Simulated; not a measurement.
# EuIrGa4In2Ge, a composed functional: a self-consistent calculation at fixed positions

Program: an electronic-structure code (development build), plane waves with its own PAW datasets. The cell is a crystal's, with a point defect. It was generated, and needn't be a real material.

## Input

Lengths are in Å, energies in eV and positions fractional. Keys for the starting density, mixing and convergence are left out.

```yaml
crystal:
  lattice:
    - [4.676155, 0.038905, -0.063767]
    - [0.038905, 4.687037, -0.054722]
    - [-0.125725, -0.107892, 8.778231]
  atoms:
    - { symbol: Eu, position: [0.001747, 0.009592, 0.49572] }
    - { symbol: Ir, position: [0.000656, 0.9476, 0.994808] }
    - { symbol: Ga, position: [0.029836, 0.494256, 0.175519] }
    - { symbol: Ga, position: [0.492751, 0.03757, 0.147571] }
    - { symbol: Ga, position: [0.979976, 0.525386, 0.851335] }
    - { symbol: Ga, position: [0.429087, 0.950819, 0.866306] }
    - { symbol: In, position: [0.47608, 0.496374, 0.359334] }
    - { symbol: In, position: [0.551983, 0.488454, 0.623486] }
    - { symbol: Ge, position: [0.623891, 0.538069, 0.025753] }
kpoints:
  mp_grid: { grid: [4, 4, 2], shift: [0.0, 0.0, 0.0] }
magnetization:
  spin_polarized: false
scf:
  occupations: { method: cold, width: 0.2831 }
  lower_state_search: "off"
hamiltonian:
  pseudopotentials: { kind: paw }
  xc: { exchange: { slater: 0.25, b88: 0.75 }, correlation: lda }
basis:
  ecutwfc: 420
```

## Result

- Free energy: -51483.2197 eV per cell, -5720.3577 eV per atom (its zero depends on the PAW datasets)
- Energy extrapolated to zero smearing: -51483.1677 eV per cell
- Valence electrons: 126
- k-points at the start of the run: 20
- Spin: not polarised

Electrons near each atom are the smooth valence density's integral over a sphere (radii in Å: Eu 1.40, Ir 1.40, Ga 1.40, In 1.40, Ge 1.40). The spheres may overlap, only waves up to 11 Å⁻¹ are summed, and the values aren't ionic charges.

| Atom | Electrons |
|---|---|
| Eu 1 | 14.72 |
| Ir 2 | 16.15 |
| Ga 3 | 12.19 |
| Ga 4 | 12.16 |
| Ga 5 | 12.31 |
| Ga 6 | 12.27 |
| In 7 | 11.83 |
| In 8 | 11.71 |
| Ge 9 | 13.34 |

Long-wave Fourier components of the smooth valence density, as its integral over the cell times exp(-iG·r), in electrons:

| h k l | d, Å | Re | Im |
|---|---|---|---|
| 0 0 1 | 8.774 | 25.7 | -4.66 |
| 0 1 0 | 4.686 | -6.65 | 7.53 |
| 1 0 0 | 4.674 | -0.76 | 3.92 |
| 0 0 2 | 4.387 | 21.1 | -0.30 |
| 0 1 -1 | 4.174 | 9.44 | 6.82 |
| 1 0 -1 | 4.174 | 5.30 | 0.31 |
| 0 1 1 | 4.093 | -1.48 | 12.4 |
| 1 0 1 | 4.079 | 1.61 | 6.01 |
| 1 1 0 | 3.336 | 6.93 | -9.65 |
| 1 -1 0 | 3.283 | 7.87 | -15.0 |
| 1 0 -2 | 3.244 | 3.77 | 2.66 |
| 0 1 -2 | 3.241 | 23.9 | 1.95 |
| 0 1 2 | 3.165 | 10.4 | 8.41 |
| 1 1 -1 | 3.157 | -33.1 | -7.75 |

This state isn't known to be the ground state.
